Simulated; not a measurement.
# AgSbLi2, r2SCAN: a self-consistent calculation at fixed positions

Program: an electronic-structure code (development build), plane waves with its own PAW datasets. The cell is a known structure type with other elements put in, at an estimated volume, with no exact symmetry. It was generated, and needn't be a real material.

## Input

Lengths are in Å, energies in eV and positions fractional. Keys for the starting density, mixing and convergence are left out.

```yaml
crystal:
  lattice:
    - [0.05905896, 3.30213582, 3.30266895]
    - [3.39232363, 0.00600218, 3.35572573]
    - [3.34591871, 3.30878769, 0.0524071]
  atoms:
    - { symbol: Ag, position: [0.785653, 0.74822, 0.745279] }
    - { symbol: Sb, position: [0.002036, 0.955015, 0.020755] }
    - { symbol: Li, position: [0.236993, 0.27646, 0.221937] }
    - { symbol: Li, position: [0.543038, 0.41575, 0.539862] }
kpoints:
  mp_grid: { grid: [5, 5, 5], shift: [0.0, 0.0, 0.0] }
magnetization:
  spin_polarized: false
scf:
  occupations: { method: tetrahedron }
  lower_state_search: "off"
hamiltonian:
  pseudopotentials: { kind: paw }
  xc: r2scan
basis:
  ecutwfc: 500
```

## Result

- Free energy: -14515.0705 eV per cell, -3628.7676 eV per atom (its zero depends on the PAW datasets)
- Valence electrons: 40
- k-points at the start of the run: 63
- Spin: not polarised

Electrons near each atom are the smooth valence density's integral over a sphere (radii in Å: Ag 1.40, Sb 1.40, Li 1.40). The spheres may overlap, only waves up to 11 Å⁻¹ are summed, and the values aren't ionic charges.

| Atom | Electrons |
|---|---|
| Ag 1 | 18.13 |
| Sb 2 | 13.24 |
| Li 3 | 2.69 |
| Li 4 | 2.59 |

Long-wave Fourier components of the smooth valence density, as the integral over the cell of the density times exp(-iG·r), in electrons:

| h k l | d, Å | Re | Im |
|---|---|---|---|
| 1 1 1 | 3.872 | 5.69 | -10.9 |
| 0 1 0 | 3.863 | 8.00 | 14.6 |
| 0 0 1 | 3.792 | 8.46 | 11.7 |
| 1 0 0 | 3.782 | 12.0 | 12.5 |
| 0 1 1 | 3.338 | -4.07 | 1.45 |
| 1 0 1 | 3.302 | -3.93 | -0.23 |
| 1 1 0 | 3.302 | -3.99 | 6.11 |
| 1 2 1 | 2.386 | 19.6 | 1.80 |
| 1 1 2 | 2.352 | 20.2 | -1.46 |
| 1 -1 0 | 2.343 | 19.1 | -5.12 |
| 0 1 -1 | 2.335 | 19.0 | 3.14 |
| 2 1 1 | 2.335 | 19.2 | -3.29 |
| 1 0 -1 | 2.311 | 19.6 | -1.91 |
| 1 2 2 | 2.029 | 5.59 | 8.21 |

This state isn't known to be the ground state.
